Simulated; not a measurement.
# Al4As4, LDA: a self-consistent calculation at fixed positions

Program: an electronic-structure code (development build), plane waves with its own PAW datasets. The cell is a crystal's, with a point defect. It was generated, and needn't be a real material.

## Input

Lengths are in Å, energies in eV and positions fractional. Keys for the starting density, mixing and convergence are left out.

```yaml
crystal:
  lattice:
    - [-2.887583, 5.668979, 2.796188]
    - [2.925805, -2.740586, 5.442791]
    - [2.962609, 2.85308, 0.037845]
  atoms:
    - { symbol: Al, position: [0.977607, 0.989653, 0.973572] }
    - { symbol: Al, position: [0.006302, 0.506349, 0.491719] }
    - { symbol: As, position: [0.502609, 0.770008, 0.757181] }
    - { symbol: Al, position: [0.508286, 0.231325, 0.292925] }
    - { symbol: As, position: [0.123724, 0.193151, 0.426482] }
    - { symbol: Al, position: [0.141878, 0.683748, 0.92986] }
    - { symbol: As, position: [0.630928, 0.951495, 0.170939] }
    - { symbol: As, position: [0.632075, 0.448852, 0.727632] }
kpoints:
  mp_grid: { grid: [3, 3, 5], shift: [0.0, 0.5, 0.0] }
magnetization:
  spin_polarized: false
scf:
  occupations: { method: fermi_dirac }
  lower_state_search: "off"
hamiltonian:
  pseudopotentials: { kind: paw }
  xc: lda
basis:
  ecutwfc: 420
```

## Result

- Free energy: -21145.4010 eV per cell, -2643.1751 eV per atom (its zero depends on the PAW datasets)
- Energy extrapolated to zero smearing: -21145.3563 eV per cell
- Valence electrons: 72
- k-points at the start of the run: 23
- Spin: not polarised

Electrons near each atom are the smooth valence density's integral over a sphere (radii in Å: Al 1.40, As 1.40). The spheres may overlap, only waves up to 11 Å⁻¹ are summed, and the values aren't ionic charges.

| Atom | Electrons |
|---|---|
| Al 1 | 2.24 |
| Al 2 | 2.26 |
| As 3 | 14.19 |
| Al 4 | 2.23 |
| As 5 | 14.20 |
| Al 6 | 2.31 |
| As 7 | 14.43 |
| As 8 | 14.16 |

Long-wave Fourier components of the smooth valence density, as its integral over the cell times exp(-iG·r), in electrons:

| h k l | d, Å | Re | Im |
|---|---|---|---|
| 0 1 0 | 6.612 | 5.86 | 0.57 |
| 1 0 0 | 6.549 | -18.7 | 9.23 |
| 1 -1 0 | 5.217 | 8.03 | 16.0 |
| 1 1 0 | 4.239 | -6.07 | -19.9 |
| 0 0 1 | 3.943 | -5.29 | 7.24 |
| 1 0 1 | 3.900 | -14.2 | -5.02 |
| 0 1 1 | 3.535 | -5.85 | -7.28 |
| 1 -1 1 | 3.403 | -1.74 | 5.33 |
| 1 1 1 | 3.317 | 16.2 | 30.4 |
| 0 2 0 | 3.306 | -0.81 | 7.50 |
| 2 0 0 | 3.275 | 10.9 | -33.0 |
| 0 1 -1 | 3.255 | 13.7 | 31.4 |
| 1 -2 0 | 3.229 | 8.91 | 34.6 |
| 2 -1 0 | 3.207 | 10.7 | -12.9 |

This state isn't known to be the ground state.
